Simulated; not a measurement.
# O10Sr2CsTa3, PBE: a self-consistent calculation at fixed positions

Program: an electronic-structure code (development build), plane waves with its own PAW datasets. The cell is strained, with displaced atoms. It was generated, and needn't be a real material.

## Input

Lengths are in Å, energies in eV and positions fractional. Keys for the starting density, mixing and convergence are left out.

```yaml
crystal:
  lattice:
    - [3.82489176, -0.00035702, 0.00010785]
    - [-0.00035702, 3.82374919, -0.00332582]
    - [0.00042973, -0.01325201, 15.23882768]
  atoms:
    - { symbol: O, position: [0.99598282, 0.49869862, 0.2536576] }
    - { symbol: O, position: [0.50058529, 0.00329704, 0.25424837] }
    - { symbol: O, position: [0.00109299, 0.50135271, 0.74280499] }
    - { symbol: O, position: [0.50851223, 0.99902583, 0.7394503] }
    - { symbol: Sr, position: [0.48612666, 0.5061775, 0.14339162] }
    - { symbol: Sr, position: [0.49968182, 0.50032864, 0.85533953] }
    - { symbol: O, position: [0.00236268, 0.99340291, 0.39495247] }
    - { symbol: O, position: [0.00145689, 0.98787488, 0.60078904] }
    - { symbol: Cs, position: [0.49495019, 0.50200718, 0.49752626] }
    - { symbol: Ta, position: [0.99427876, 0.00341142, 0.28183866] }
    - { symbol: Ta, position: [0.99782038, 0.99360124, 0.71673132] }
    - { symbol: O, position: [0.99782037, 0.00353171, 0.1287528] }
    - { symbol: O, position: [0.99780085, 0.00440835, 0.87227304] }
    - { symbol: O, position: [0.99679943, 0.50353711, 0.99843318] }
    - { symbol: O, position: [0.50250795, 0.01231659, 0.00535308] }
    - { symbol: Ta, position: [0.01077143, 0.99661252, 0.00263638] }
kpoints:
  mp_grid: { grid: [5, 5, 2], shift: [0.0, 0.0, 0.5] }
magnetization:
  spin_polarized: false
scf:
  occupations: { method: gaussian, width: 0.0113 }
  lower_state_search: "off"
hamiltonian:
  pseudopotentials: { kind: paw }
  xc: pbe
basis:
  ecutwfc: 420
```

## Result

- Free energy: -48251.0890 eV per cell, -3015.6931 eV per atom (its zero depends on the PAW datasets)
- Energy extrapolated to zero smearing: -48251.0890 eV per cell
- Valence electrons: 128
- k-points at the start of the run: 25
- Spin: not polarised

Electrons near each atom are the smooth valence density's integral over a sphere (radii in Å: O 0.95, Sr 1.40, Cs 1.40, Ta 1.40). The spheres may overlap, only waves up to 11 Å⁻¹ are summed, and the values aren't ionic charges.

| Atom | Electrons |
|---|---|
| O 1 | 5.86 |
| O 2 | 5.86 |
| O 3 | 5.86 |
| O 4 | 5.87 |
| Sr 5 | 8.14 |
| Sr 6 | 8.11 |
| O 7 | 5.81 |
| O 8 | 5.76 |
| Cs 9 | 6.71 |
| Ta 10 | 12.50 |
| Ta 11 | 12.42 |
| O 12 | 5.79 |
| O 13 | 5.75 |
| O 14 | 5.89 |
| O 15 | 5.90 |
| Ta 16 | 12.53 |

Long-wave Fourier components of the smooth valence density, as the integral over the cell of the density times exp(-iG·r), in electrons:

| h k l | d, Å | Re | Im |
|---|---|---|---|
| 0 0 1 | 15.239 | 20.4 | -0.62 |
| 0 0 2 | 7.619 | -15.0 | -1.28 |
| 0 0 3 | 5.080 | 11.1 | -0.77 |
| 1 0 0 | 3.825 | 28.6 | -0.23 |
| 0 1 0 | 3.824 | 28.5 | 0.63 |
| 0 0 4 | 3.810 | 24.2 | 0.19 |
| 0 1 -1 | 3.710 | 1.23 | -0.23 |
| 1 0 1 | 3.710 | 0.52 | -0.45 |
| 1 0 -1 | 3.710 | 1.20 | -0.46 |
| 0 1 1 | 3.707 | -0.02 | -1.17 |
| 0 1 -2 | 3.420 | -5.62 | 0.97 |
| 1 0 2 | 3.418 | -5.57 | -0.89 |
| 1 0 -2 | 3.418 | -4.63 | -1.29 |
| 0 1 2 | 3.415 | -4.50 | -0.97 |

This state isn't known to be the ground state.
